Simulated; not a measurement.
# Dy2F6LiMo, PBE +U: a self-consistent calculation at fixed positions

Program: an electronic-structure code (development build), plane waves with its own PAW datasets. The cell is a known structure type with other elements put in, at an estimated volume. It was generated, and needn't be a real material.

## Input

Lengths are in Å, energies in eV and positions fractional. Keys for the starting density, mixing and convergence are left out.

```yaml
crystal:
  lattice:
    - [0.0, 4.19602171, 4.19602171]
    - [4.19602171, 0.0, 4.19602171]
    - [4.19602171, 4.19602171, 0.0]
  atoms:
    - { symbol: Dy, position: [0.25, 0.25, 0.25] }
    - { symbol: Dy, position: [0.75, 0.75, 0.75] }
    - { symbol: F, position: [0.765, 0.235, 0.235] }
    - { symbol: F, position: [0.235, 0.765, 0.235] }
    - { symbol: F, position: [0.235, 0.765, 0.765] }
    - { symbol: F, position: [0.765, 0.235, 0.765] }
    - { symbol: F, position: [0.235, 0.235, 0.765] }
    - { symbol: F, position: [0.765, 0.765, 0.235] }
    - { symbol: Li, position: [0.5, 0.5, 0.5] }
    - { symbol: Mo, position: [0.0, 0.0, 0.0] }
kpoints:
  mp_grid: { grid: [4, 4, 4], shift: [0.0, 0.0, 0.0] }
magnetization:
  spin_polarized: true
scf:
  occupations: { method: cold, width: 0.0682 }
hamiltonian:
  pseudopotentials: { kind: paw }
  xc: pbe
  hubbard:
    projectors: all-electron-ortho-atomic
    sites:
      - { species: Dy, l: f, u_eff: 3.49 }
      - { species: Mo, l: d, u_eff: 2.81 }
basis:
  ecutwfc: 420
```

## Result

- Free energy: -31223.8905 eV per cell, -3122.3891 eV per atom (its zero depends on the PAW datasets)
- Energy extrapolated to zero smearing: -31223.8907 eV per cell
- Valence electrons: 99
- k-points at the start of the run: 36 (the crystal's symmetry wasn't imposed)
- Spin: collinear
- Total spin moment of the cell: about 11.1 μB

Electrons near each atom are the smooth valence density's integral over a sphere (radii in Å: Dy 1.40, F 0.96, Li 1.40, Mo 1.40). The spheres may overlap, only waves up to 11 Å⁻¹ are summed, and the values aren't ionic charges. The spin moments are the program's own, from other spheres that don't overlap.

| Atom | Electrons | Spin moment, μB |
|---|---|---|
| Dy 1 | 17.82 | 4.02 |
| Dy 2 | 17.82 | 4.02 |
| F 3 | 6.74 | 0.04 |
| F 4 | 6.74 | 0.04 |
| F 5 | 6.74 | 0.04 |
| F 6 | 6.74 | 0.04 |
| F 7 | 6.74 | 0.04 |
| F 8 | 6.74 | 0.04 |
| Li 9 | 2.66 | 0.00 |
| Mo 10 | 13.33 | 1.53 |

Long-wave Fourier components of the smooth valence density, as its integral over the cell times exp(-iG·r), in electrons:

| h k l | d, Å | Re | Im |
|---|---|---|---|
| 0 0 1 | 4.845 | 12.0 | 0.00 |
| 0 1 0 | 4.845 | 12.0 | 0.00 |
| 1 0 0 | 4.845 | 12.0 | 0.00 |
| 1 1 1 | 4.845 | 12.0 | 0.00 |
| 0 1 1 | 4.196 | -6.03 | 0.00 |
| 1 0 1 | 4.196 | -6.03 | 0.00 |
| 1 1 0 | 4.196 | -6.03 | 0.00 |
| 0 1 -1 | 2.967 | 24.3 | 0.00 |
| 1 0 -1 | 2.967 | 24.3 | 0.00 |
| 1 1 2 | 2.967 | 24.3 | 0.00 |
| 1 2 1 | 2.967 | 24.3 | 0.00 |
| 1 -1 0 | 2.967 | 24.3 | 0.00 |
| 2 1 1 | 2.967 | 24.3 | 0.00 |
| 0 1 2 | 2.530 | 3.79 | 0.00 |

This state isn't known to be the ground state. An open f shell has many self-consistent states, and a run often ends in a higher one.
